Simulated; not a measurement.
# S8Tl4Au2P2, a composed functional: a self-consistent calculation at fixed positions

Program: an electronic-structure code (development build), plane waves with its own PAW datasets. The cell is a slab in vacuum. It was generated, and needn't be a real material.

## Input

Lengths are in Å, energies in eV and positions fractional. Keys for the starting density, mixing and convergence are left out.

```yaml
crystal:
  lattice:
    - [6.92053, 0.0, 0.0]
    - [0.269634, -6.450371, 0.0]
    - [0.0, 0.0, 18.456249]
  atoms:
    - { symbol: S, position: [0.525028, 0.842565, 0.287014] }
    - { symbol: S, position: [0.009909, 0.10492, 0.069383] }
    - { symbol: S, position: [0.533573, 0.089445, 0.059635] }
    - { symbol: S, position: [0.030985, 0.819808, 0.286594] }
    - { symbol: Tl, position: [0.283498, 0.355496, 0.250795] }
    - { symbol: Tl, position: [0.760913, 0.550289, 0.117548] }
    - { symbol: S, position: [0.265578, 0.248876, 0.422414] }
    - { symbol: S, position: [0.77471, 0.639223, 0.404552] }
    - { symbol: Au, position: [0.515546, 0.997886, 0.171737] }
    - { symbol: Au, position: [0.030311, 0.980353, 0.183723] }
    - { symbol: P, position: [0.261171, 0.299883, 0.047521] }
    - { symbol: P, position: [0.774122, 0.681988, 0.315171] }
    - { symbol: Tl, position: [0.28495, 0.7505, 0.450135] }
    - { symbol: Tl, position: [0.804512, 0.162243, 0.407275] }
    - { symbol: S, position: [0.255249, 0.550186, 0.108772] }
    - { symbol: S, position: [0.759487, 0.400687, 0.245011] }
kpoints:
  mp_grid: { grid: [3, 3, 1], shift: [0.0, 0.0, 0.0] }
magnetization:
  spin_polarized: false
scf:
  occupations: { method: fermi_dirac, width: 0.0188 }
  lower_state_search: "off"
hamiltonian:
  pseudopotentials: { kind: paw }
  xc: { exchange: r2scan, correlation: pbe }
basis:
  ecutwfc: 500
```

## Result

- Free energy: -80915.4897 eV per cell, -5057.2181 eV per atom (its zero depends on the PAW datasets)
- Energy extrapolated to zero smearing: -80915.4837 eV per cell
- Valence electrons: 148
- k-points at the start of the run: 5
- Spin: not polarised

Electrons near each atom are the smooth valence density's integral over a sphere (radii in Å: S 1.32, Tl 1.40, Au 1.40, P 1.39). The spheres may overlap, only waves up to 11 Å⁻¹ are summed, and the values aren't ionic charges.

| Atom | Electrons |
|---|---|
| S 1 | 5.57 |
| S 2 | 5.41 |
| S 3 | 5.47 |
| S 4 | 5.69 |
| Tl 5 | 11.08 |
| Tl 6 | 11.19 |
| S 7 | 5.03 |
| S 8 | 5.98 |
| Au 9 | 18.03 |
| Au 10 | 18.08 |
| P 11 | 4.80 |
| P 12 | 6.14 |
| Tl 13 | 11.09 |
| Tl 14 | 11.12 |
| S 15 | 5.43 |
| S 16 | 5.37 |

Long-wave Fourier components of the smooth valence density, as the integral over the cell of the density times exp(-iG·r), in electrons:

| h k l | d, Å | Re | Im |
|---|---|---|---|
| 0 0 1 | 18.456 | 8.60 | -104 |
| 0 0 2 | 9.228 | -19.3 | -20.1 |
| 1 0 0 | 6.915 | 0.32 | -1.37 |
| 1 0 1 | 6.475 | 0.06 | 0.50 |
| 1 0 -1 | 6.475 | -4.57 | 2.49 |
| 0 1 0 | 6.450 | 20.5 | -1.34 |
| 0 0 3 | 6.152 | -29.7 | -23.2 |
| 0 1 1 | 6.089 | 6.99 | -25.2 |
| 0 1 -1 | 6.089 | 6.83 | 8.32 |
| 1 0 2 | 5.534 | -3.47 | -0.19 |
| 1 0 -2 | 5.534 | 1.04 | -6.69 |
| 0 1 2 | 5.287 | -11.7 | -14.8 |
| 0 1 -2 | 5.287 | -6.20 | 10.2 |
| 1 1 0 | 4.818 | -1.50 | -2.14 |

This state isn't known to be the ground state.
